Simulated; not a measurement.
# MoV4, LDA: a self-consistent calculation at fixed positions

Program: an electronic-structure code (development build), plane waves with its own PAW datasets. The cell is a known structure type with other elements put in, at an estimated volume. It was generated, and needn't be a real material.

## Input

Lengths are in Å, energies in eV and positions fractional. Keys for the starting density, mixing and convergence are left out.

```yaml
crystal:
  lattice:
    - [0.0, 0.0, 3.76142606]
    - [3.01842896, -3.01842896, 1.88071353]
    - [3.01842896, 3.01842896, -1.88071353]
  atoms:
    - { symbol: Mo, position: [0.0, 0.0, 0.0] }
    - { symbol: V, position: [0.4, 0.8, 0.6] }
    - { symbol: V, position: [0.2, 0.4, 0.8] }
    - { symbol: V, position: [0.6, 0.2, 0.4] }
    - { symbol: V, position: [0.8, 0.6, 0.2] }
kpoints:
  mp_grid: { grid: [6, 4, 4], shift: [0.5, 0.5, 0.5] }
magnetization:
  spin_polarized: false
scf:
  occupations: { method: fermi_dirac }
  lower_state_search: "off"
hamiltonian:
  pseudopotentials: { kind: paw }
  xc: lda
basis:
  ecutwfc: 420
```

## Result

- Free energy: -16283.2390 eV per cell, -3256.6478 eV per atom (its zero depends on the PAW datasets)
- Energy extrapolated to zero smearing: -16283.1010 eV per cell
- Valence electrons: 66
- k-points at the start of the run: 48
- Spin: not polarised

Electrons near each atom are the smooth valence density's integral over a sphere (radii in Å: Mo 1.40, V 1.40). The spheres may overlap, only waves up to 11 Å⁻¹ are summed, and the values aren't ionic charges.

| Atom | Electrons |
|---|---|
| Mo 1 | 12.99 |
| V 2 | 12.55 |
| V 3 | 12.55 |
| V 4 | 12.55 |
| V 5 | 12.55 |

Long-wave Fourier components of the smooth valence density, as its integral over the cell times exp(-iG·r), in electrons:

| h k l | d, Å | Re | Im |
|---|---|---|---|
| 1 1 -1 | 3.192 | -0.49 | 0.00 |
| 1 0 0 | 3.192 | -0.49 | 0.00 |
| 1 0 -1 | 3.192 | -0.49 | 0.00 |
| 1 1 0 | 3.192 | -0.49 | 0.00 |
| 0 1 -1 | 3.018 | -0.60 | 0.00 |
| 0 1 1 | 3.018 | -0.60 | 0.00 |
| 1 0 1 | 2.193 | 30.2 | 0.00 |
| 1 0 -2 | 2.193 | -1.20 | 0.00 |
| 1 1 -2 | 2.193 | 30.2 | 0.00 |
| 1 2 -1 | 2.193 | -1.20 | 0.00 |
| 1 -1 0 | 2.193 | -1.20 | 0.00 |
| 1 1 1 | 2.193 | -1.20 | 0.00 |
| 1 2 0 | 2.193 | 30.2 | 0.00 |
| 1 -1 -1 | 2.193 | 30.2 | 0.00 |

This state isn't known to be the ground state.
